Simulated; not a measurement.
# F2Se2Er2, LDA: a self-consistent calculation at fixed positions

Program: an electronic-structure code (development build), plane waves with its own PAW datasets. The cell is a known structure type with other elements put in, then strained and with its atoms displaced. It was generated, and needn't be a real material.

## Input

Lengths are in Å, energies in eV and positions fractional. Keys for the starting density, mixing and convergence are left out.

```yaml
crystal:
  lattice:
    - [3.759857, 0.008358, 0.00819]
    - [0.008358, 3.761304, 0.01298]
    - [0.014895, 0.023608, 6.851408]
  atoms:
    - { symbol: F, position: [0.758017, 0.252851, 0.995708] }
    - { symbol: F, position: [0.248242, 0.748049, 0.001888] }
    - { symbol: Se, position: [0.242958, 0.261111, 0.643567] }
    - { symbol: Se, position: [0.745838, 0.757026, 0.353597] }
    - { symbol: Er, position: [0.258662, 0.249778, 0.228937], spin: 3.0 }
    - { symbol: Er, position: [0.745161, 0.745733, 0.763135], spin: -3.0 }
kpoints:
  mp_grid: { grid: [5, 5, 3], shift: [0.5, 0.0, 0.5] }
magnetization:
  spin_polarized: true
scf:
  occupations: { method: gaussian, width: 0.1764 }
hamiltonian:
  pseudopotentials: { kind: paw }
  xc: lda
basis:
  ecutwfc: 420
```

## Result

- Free energy: -36089.7823 eV per cell, -6014.9637 eV per atom (its zero depends on the PAW datasets)
- Energy extrapolated to zero smearing: -36089.6440 eV per cell
- Valence electrons: 90
- k-points at the start of the run: 38
- Spin: collinear
- Total spin moment of the cell: about 0.0 μB

Electrons near each atom are the smooth valence density's integral over a sphere (radii in Å: F 0.96, Se 1.40, Er 1.40). The spheres may overlap, only waves up to 11 Å⁻¹ are summed, and the values aren't ionic charges. The spin moments are the program's own, from other spheres that don't overlap.

| Atom | Electrons | Spin moment, μB |
|---|---|---|
| F 1 | 6.69 | 0.00 |
| F 2 | 6.69 | 0.00 |
| Se 3 | 15.24 | -0.04 |
| Se 4 | 15.24 | 0.03 |
| Er 5 | 19.97 | 2.66 |
| Er 6 | 19.98 | -2.66 |

Long-wave Fourier components of the smooth valence density, as its integral over the cell times exp(-iG·r), in electrons:

| h k l | d, Å | Re | Im |
|---|---|---|---|
| 0 0 1 | 6.851 | -0.47 | 0.05 |
| 0 1 0 | 3.761 | -0.92 | 0.02 |
| 1 0 0 | 3.760 | -0.79 | 0.02 |
| 0 0 2 | 3.426 | -24.9 | -1.46 |
| 0 1 1 | 3.307 | -12.0 | -2.09 |
| 1 0 1 | 3.302 | -12.3 | 0.41 |
| 1 0 -1 | 3.290 | 12.4 | -1.62 |
| 0 1 -1 | 3.288 | 11.9 | 0.88 |
| 1 1 0 | 2.665 | -36.5 | 0.16 |
| 1 -1 0 | 2.653 | 36.3 | 1.33 |
| 0 1 2 | 2.541 | -23.5 | 0.42 |
| 1 0 2 | 2.538 | -23.2 | -1.17 |
| 1 0 -2 | 2.527 | 25.8 | -0.09 |
| 0 1 -2 | 2.524 | 23.9 | -1.60 |

This state isn't known to be the ground state. An open f shell has many self-consistent states, and a run often ends in a higher one.
